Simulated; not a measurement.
# Sr2F2Cr2, revPBE with spin-orbit coupling: a self-consistent calculation at fixed positions

Program: an electronic-structure code (development build), plane waves with its own PAW datasets. The cell is a known structure type with other elements put in, then strained and with its atoms displaced. It was generated, and needn't be a real material.

## Input

Lengths are in Å, energies in eV and positions fractional. Keys for the starting density, mixing and convergence are left out.

```yaml
crystal:
  lattice:
    - [3.833963, -0.004684, -0.018357]
    - [-0.004684, 3.854429, -0.041084]
    - [-0.030957, -0.069283, 6.323493]
  atoms:
    - { symbol: Sr, position: [0.238819, 0.250492, 0.144951] }
    - { symbol: Sr, position: [0.762694, 0.710558, 0.820154] }
    - { symbol: F, position: [0.758228, 0.236777, 0.004689] }
    - { symbol: F, position: [0.257998, 0.772324, 0.011562] }
    - { symbol: Cr, position: [0.240758, 0.271185, 0.643356], spin: 3, spin_axis: [-0.0049, -0.01096, 0.99993] }
    - { symbol: Cr, position: [0.681003, 0.766564, 0.322115], spin: -3, spin_axis: [-0.0049, -0.01096, 0.99993] }
kpoints:
  mp_grid: { grid: [5, 5, 3], shift: [0.0, 0.5, 0.5] }
magnetization:
  noncollinear: true
  spin_orbit: true
scf:
  occupations: { method: fermi_dirac }
hamiltonian:
  pseudopotentials: { kind: paw_fr }
  xc: revpbe
basis:
  ecutwfc: 420
```

## Result

- Free energy: -15476.2332 eV per cell, -2579.3722 eV per atom (its zero depends on the PAW datasets)
- Energy extrapolated to zero smearing: -15476.1990 eV per cell
- Valence electrons: 62
- k-points at the start of the run: 75
- Spin: spinor wavefunctions
- Total spin moment of the cell: about (0.0, 0.0, 0.3) μB

Electrons near each atom are the smooth valence density's integral over a sphere (radii in Å: Sr 1.40, F 0.96, Cr 1.40). The spheres may overlap, only waves up to 11 Å⁻¹ are summed, and the values aren't ionic charges. The spin moments are the program's own, under a smooth weight round each atom that overlaps its neighbours', so an atom can show some of a neighbour's spin and they needn't add up to the total.

| Atom | Electrons | Spin moment (x, y, z), μB |
|---|---|---|
| Sr 1 | 8.83 | 0.00, 0.00, -0.08 |
| Sr 2 | 8.51 | 0.00, 0.00, 0.16 |
| F 3 | 6.88 | 0.00, 0.00, 0.00 |
| F 4 | 6.88 | 0.00, 0.00, -0.02 |
| Cr 5 | 13.07 | -0.02, -0.04, 3.78 |
| Cr 6 | 13.05 | 0.01, 0.04, -3.80 |

Long-wave Fourier components of the smooth valence density, as its integral over the cell times exp(-iG·r), in electrons:

| h k l | d, Å | Re | Im |
|---|---|---|---|
| 0 0 1 | 6.322 | 8.10 | -1.20 |
| 0 1 0 | 3.854 | -0.49 | -0.25 |
| 1 0 0 | 3.834 | -2.98 | -1.04 |
| 0 1 -1 | 3.323 | -7.15 | 3.83 |
| 1 0 -1 | 3.292 | -5.01 | -3.09 |
| 1 0 1 | 3.264 | 8.80 | 5.47 |
| 0 1 1 | 3.259 | 9.30 | -2.51 |
| 0 0 2 | 3.161 | -1.43 | -3.85 |
| 1 -1 0 | 2.721 | 13.9 | 5.37 |
| 1 1 0 | 2.714 | -14.9 | -3.94 |
| 1 1 -1 | 2.514 | 17.0 | -0.12 |
| 1 -1 1 | 2.507 | -10.2 | -2.22 |
| 1 -1 -1 | 2.492 | -17.8 | -3.61 |
| 1 1 1 | 2.474 | 11.7 | -0.68 |

This state isn't known to be the ground state.
